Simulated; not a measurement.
# Ti2P4, PBE with spin-orbit coupling: a self-consistent calculation at fixed positions

Program: an electronic-structure code (development build), plane waves with its own PAW datasets. The cell is a known structure type with other elements put in, at an estimated volume. It was generated, and needn't be a real material.

## Input

Lengths are in Å, energies in eV and positions fractional. Keys for the starting density, mixing and convergence are left out.

```yaml
crystal:
  lattice:
    - [5.243594, 0.0, 0.0]
    - [0.0, 6.055196, 0.0]
    - [0.0, 0.0, 2.874321]
  atoms:
    - { symbol: Ti, position: [0.0, 0.0, 0.0], spin: 1, spin_axis: [0.45642, -0.65172, -0.60576] }
    - { symbol: Ti, position: [0.5, 0.5, 0.5], spin: 1, spin_axis: [0.45642, -0.65172, -0.60576] }
    - { symbol: P, position: [0.1885, 0.3561, 0.0] }
    - { symbol: P, position: [0.8115, 0.6439, 0.0] }
    - { symbol: P, position: [0.6885, 0.1439, 0.5] }
    - { symbol: P, position: [0.3115, 0.8561, 0.5] }
kpoints:
  mp_grid: { grid: [4, 3, 6], shift: [0.5, 0.0, 0.5] }
magnetization:
  noncollinear: true
  spin_orbit: true
scf:
  occupations: { method: methfessel_paxton, width: 0.0116 }
hamiltonian:
  pseudopotentials: { kind: paw_fr }
  xc: pbe
basis:
  ecutwfc: 420
```

## Result

- Free energy: -8022.5693 eV per cell, -1337.0949 eV per atom (its zero depends on the PAW datasets)
- Energy extrapolated to zero smearing: -8022.5694 eV per cell
- Valence electrons: 44
- k-points at the start of the run: 36
- Spin: spinor wavefunctions
- Total spin moment of the cell: about (0.0, 0.1, -0.2) μB

Electrons near each atom are the smooth valence density's integral over a sphere (radii in Å: Ti 1.40, P 1.39). The spheres may overlap, only waves up to 11 Å⁻¹ are summed, and the values aren't ionic charges. The spin moments are the program's own, under a smooth weight round each atom that overlaps its neighbours', so an atom can show some of a neighbour's spin and they needn't add up to the total.

| Atom | Electrons | Spin moment (x, y, z), μB |
|---|---|---|
| Ti 1 | 11.67 | 0.00, 0.01, -0.06 |
| Ti 2 | 11.67 | 0.00, 0.01, -0.06 |
| P 3 | 4.69 | 0.00, 0.00, -0.02 |
| P 4 | 4.69 | 0.00, 0.00, -0.02 |
| P 5 | 4.69 | 0.00, 0.00, -0.02 |
| P 6 | 4.69 | 0.00, 0.00, -0.02 |

Long-wave Fourier components of the smooth valence density, as its integral over the cell times exp(-iG·r), in electrons:

| h k l | d, Å | Re | Im |
|---|---|---|---|
| 1 1 0 | 3.964 | 15.1 | 0.00 |
| 1 -1 0 | 3.964 | 15.1 | 0.00 |
| 0 2 0 | 3.028 | 13.1 | 0.00 |
| 1 2 0 | 2.622 | 4.60 | 0.00 |
| 1 -2 0 | 2.622 | -4.60 | 0.00 |
| 2 0 0 | 2.622 | 9.31 | 0.00 |
| 0 1 1 | 2.597 | 9.94 | 0.00 |
| 0 1 -1 | 2.597 | 9.94 | 0.00 |
| 1 0 1 | 2.521 | 14.1 | 0.00 |
| 1 0 -1 | 2.521 | 14.1 | 0.00 |
| 2 1 0 | 2.406 | -1.97 | 0.00 |
| 2 -1 0 | 2.406 | 1.97 | 0.00 |
| 1 1 1 | 2.327 | -2.35 | 0.00 |
| 1 1 -1 | 2.327 | -2.35 | 0.00 |

This state isn't known to be the ground state.
